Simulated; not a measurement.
# Ce2, HSE06: a self-consistent calculation at fixed positions

Program: an electronic-structure code (development build), plane waves with its own PAW datasets. The cell is strained, with displaced atoms. It was generated, and needn't be a real material.

## Input

Lengths are in Å, energies in eV and positions fractional. Keys for the starting density, mixing and convergence are left out.

```yaml
crystal:
  lattice:
    - [1.5205591, 2.9502258, 0.00396449]
    - [1.52538973, -2.95271389, 0.0010444]
    - [-0.00849277, -0.00255015, -5.16123917]
  atoms:
    - { symbol: Ce, position: [0.10943277, 0.90143133, 0.73693211] }
    - { symbol: Ce, position: [0.86145357, 0.08795687, 0.25234963] }
kpoints:
  mp_grid: { grid: [4, 4, 2], shift: [0, 0, 0] }
magnetization:
  spin_polarized: false
scf:
  occupations: { method: gaussian, width: 0.1095 }
hamiltonian:
  pseudopotentials: { kind: paw }
  xc: hse06
basis:
  ecutwfc: 420
```

## Result

The hybrid ran on the mesh above. Its free energy and density were then corrected to a 7×7×4 mesh, by adding the change that a PBE run showed between the two meshes.

- Free energy: -13156.4767 eV per cell, -6578.2383 eV per atom (its zero depends on the PAW datasets)
- Valence electrons: 24
- k-points at the start of the run: 20
- Spin: not polarised

Electrons near each atom are the smooth valence density's integral over a sphere (radii in Å: Ce 1.40). The spheres may overlap, only waves up to 11 Å⁻¹ are summed, and the values aren't ionic charges.

| Atom | Electrons |
|---|---|
| Ce 1 | 9.74 |
| Ce 2 | 9.74 |

Long-wave Fourier components of the smooth valence density, as its integral over the cell times exp(-iG·r), in electrons:

| h k l | d, Å | Re | Im |
|---|---|---|---|
| 0 0 1 | 5.161 | -0.84 | -0.03 |
| 1 -1 0 | 2.951 | 1.86 | 0.11 |
| 0 1 0 | 2.709 | 6.13 | 0.20 |
| 1 0 0 | 2.705 | 5.21 | 0.48 |
| 0 0 2 | 2.581 | -6.34 | -0.43 |
| 1 -1 -1 | 2.563 | -6.20 | -0.15 |
| 1 -1 1 | 2.561 | 6.00 | 0.55 |
| 0 1 -1 | 2.401 | 2.66 | 0.00 |
| 1 0 -1 | 2.399 | -3.90 | -0.23 |
| 0 1 1 | 2.396 | -3.13 | -0.21 |
| 1 0 1 | 2.393 | 3.43 | 0.43 |
| 1 -1 -2 | 1.944 | -0.23 | 0.00 |
| 1 -1 2 | 1.942 | -0.63 | -0.08 |
| 0 1 -2 | 1.871 | -1.59 | 0.05 |

This state isn't known to be the ground state.
